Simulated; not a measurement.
# Ag4Pd6, PBE: a self-consistent calculation at fixed positions

Program: an electronic-structure code (development build), plane waves with its own PAW datasets. The cell is a known structure type with other elements put in, at an estimated volume. It was generated, and needn't be a real material.

## Input

Lengths are in Å, energies in eV and positions fractional. Keys for the starting density, mixing and convergence are left out.

```yaml
crystal:
  lattice:
    - [0.0, 5.281343, 0.0]
    - [2.6566, -2.640672, 4.650935]
    - [4.361413, 0.0, -4.650935]
  atoms:
    - { symbol: Ag, position: [0.438, 0.16, 0.135] }
    - { symbol: Ag, position: [0.722, 0.16, 0.635] }
    - { symbol: Ag, position: [0.839, 0.0, 0.0] }
    - { symbol: Ag, position: [0.161, 0.0, 0.5] }
    - { symbol: Pd, position: [0.074, 0.426, 0.474] }
    - { symbol: Pd, position: [0.352, 0.426, 0.974] }
    - { symbol: Pd, position: [0.518, 0.78, 0.299] }
    - { symbol: Pd, position: [0.262, 0.78, 0.799] }
    - { symbol: Pd, position: [0.924, 0.562, 0.081] }
    - { symbol: Pd, position: [0.638, 0.562, 0.581] }
kpoints:
  mp_grid: { grid: [4, 4, 3], shift: [0.0, 0.0, 0.5] }
magnetization:
  spin_polarized: false
scf:
  occupations: { method: gaussian, width: 0.0975 }
  lower_state_search: "off"
hamiltonian:
  pseudopotentials: { kind: paw }
  xc: pbe
basis:
  ecutwfc: 420
```

## Result

- Free energy: -72195.4689 eV per cell, -7219.5469 eV per atom (its zero depends on the PAW datasets)
- Energy extrapolated to zero smearing: -72195.4468 eV per cell
- Valence electrons: 184
- k-points at the start of the run: 17
- Spin: not polarised

Electrons near each atom are the smooth valence density's integral over a sphere (radii in Å: Ag 1.40, Pd 1.40). The spheres may overlap, only waves up to 11 Å⁻¹ are summed, and the values aren't ionic charges.

| Atom | Electrons |
|---|---|
| Ag 1 | 18.33 |
| Ag 2 | 18.33 |
| Ag 3 | 18.03 |
| Ag 4 | 18.03 |
| Pd 5 | 17.45 |
| Pd 6 | 17.45 |
| Pd 7 | 17.39 |
| Pd 8 | 17.39 |
| Pd 9 | 17.13 |
| Pd 10 | 17.13 |

Long-wave Fourier components of the smooth valence density, as its integral over the cell times exp(-iG·r), in electrons:

| h k l | d, Å | Re | Im |
|---|---|---|---|
| 0 1 0 | 5.119 | -0.01 | 0.53 |
| 1 -1 0 | 4.694 | -8.54 | 3.97 |
| 1 0 0 | 4.694 | -8.54 | -3.97 |
| 1 0 -1 | 3.987 | -3.56 | -8.15 |
| 1 -1 1 | 3.987 | 3.56 | -8.15 |
| 1 0 1 | 3.498 | -6.68 | 5.10 |
| 1 -1 -1 | 3.498 | 6.68 | 5.10 |
| 0 0 2 | 3.047 | 37.8 | -24.2 |
| 0 1 -2 | 3.041 | 12.6 | -22.3 |
| 1 1 -1 | 2.882 | -2.67 | 4.65 |
| 1 -2 1 | 2.882 | 2.67 | 4.65 |
| 1 1 0 | 2.866 | 2.50 | 1.02 |
| 1 -2 0 | 2.866 | 2.50 | -1.02 |
| 1 0 -2 | 2.729 | -0.15 | -3.89 |

This state isn't known to be the ground state.
